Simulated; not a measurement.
# Lu4In8Ni4, r2SCAN: a self-consistent calculation at fixed positions

Program: an electronic-structure code (development build), plane waves with its own PAW datasets. The cell is a known structure type with other elements put in, then strained and with its atoms displaced. It was generated, and needn't be a real material.

## Input

Lengths are in Å, energies in eV and positions fractional. Keys for the starting density, mixing and convergence are left out.

```yaml
crystal:
  lattice:
    - [-0.175435, 9.045775, -0.116327]
    - [4.331472, -0.085288, 0.097701]
    - [1.890107, 4.589012, -8.480779]
  atoms:
    - { symbol: Lu, position: [0.782001, 0.287079, 0.413458] }
    - { symbol: Lu, position: [0.170177, 0.705847, 0.611005] }
    - { symbol: Lu, position: [0.758886, 0.497438, 0.977482] }
    - { symbol: Lu, position: [0.22866, 0.516741, 0.027408] }
    - { symbol: In, position: [0.919524, 0.926472, 0.158513] }
    - { symbol: In, position: [0.089221, 0.066032, 0.83585] }
    - { symbol: In, position: [0.481053, 0.275272, 0.405508] }
    - { symbol: In, position: [0.160125, 0.32614, 0.40069] }
    - { symbol: In, position: [0.563781, 0.736648, 0.592432] }
    - { symbol: In, position: [0.859633, 0.647428, 0.598567] }
    - { symbol: In, position: [0.607364, 0.061316, 0.835635] }
    - { symbol: In, position: [0.42544, 0.918922, 0.172507] }
    - { symbol: Ni, position: [0.423254, 0.177524, 0.678407] }
    - { symbol: Ni, position: [0.900796, 0.127809, 0.676681] }
    - { symbol: Ni, position: [0.624792, 0.848055, 0.295928] }
    - { symbol: Ni, position: [0.087348, 0.884342, 0.2863] }
kpoints:
  mp_grid: { grid: [3, 4, 2], shift: [0.5, 0.0, 0.5] }
magnetization:
  spin_polarized: false
scf:
  occupations: { method: fermi_dirac }
  lower_state_search: "off"
hamiltonian:
  pseudopotentials: { kind: paw }
  xc: r2scan
basis:
  ecutwfc: 500
```

## Result

- Free energy: -127253.0542 eV per cell, -7953.3159 eV per atom (its zero depends on the PAW datasets)
- Energy extrapolated to zero smearing: -127252.8944 eV per cell
- Valence electrons: 276
- k-points at the start of the run: 12
- Spin: not polarised

Electrons near each atom are the smooth valence density's integral over a sphere (radii in Å: Lu 1.40, In 1.40, Ni 1.38). The spheres may overlap, only waves up to 11 Å⁻¹ are summed, and the values aren't ionic charges.

| Atom | Electrons |
|---|---|
| Lu 1 | 23.01 |
| Lu 2 | 22.92 |
| Lu 3 | 22.64 |
| Lu 4 | 22.63 |
| In 5 | 11.83 |
| In 6 | 11.68 |
| In 7 | 11.82 |
| In 8 | 11.72 |
| In 9 | 11.85 |
| In 10 | 11.90 |
| In 11 | 11.64 |
| In 12 | 11.53 |
| Ni 13 | 17.80 |
| Ni 14 | 18.04 |
| Ni 15 | 17.91 |
| Ni 16 | 17.72 |

Long-wave Fourier components of the smooth valence density, as its integral over the cell times exp(-iG·r), in electrons:

| h k l | d, Å | Re | Im |
|---|---|---|---|
| 0 0 1 | 8.463 | -30.9 | -0.38 |
| 1 0 1 | 8.055 | 4.58 | -3.73 |
| 1 0 0 | 7.893 | 13.4 | 11.7 |
| 1 0 2 | 4.840 | -26.8 | -3.04 |
| 1 0 -1 | 4.735 | -3.16 | -8.96 |
| 2 0 1 | 4.519 | -38.0 | 5.40 |
| 0 1 0 | 4.236 | 10.4 | 0.09 |
| 0 0 2 | 4.232 | -0.03 | -12.1 |
| 0 1 1 | 4.148 | 0.55 | 5.59 |
| 2 0 2 | 4.027 | -17.9 | -10.1 |
| 1 -1 0 | 3.961 | -21.2 | -4.91 |
| 2 0 0 | 3.947 | -20.2 | -19.6 |
| 1 1 1 | 3.845 | -13.8 | -4.54 |
| 1 -1 1 | 3.660 | 20.6 | -1.23 |

This state isn't known to be the ground state.
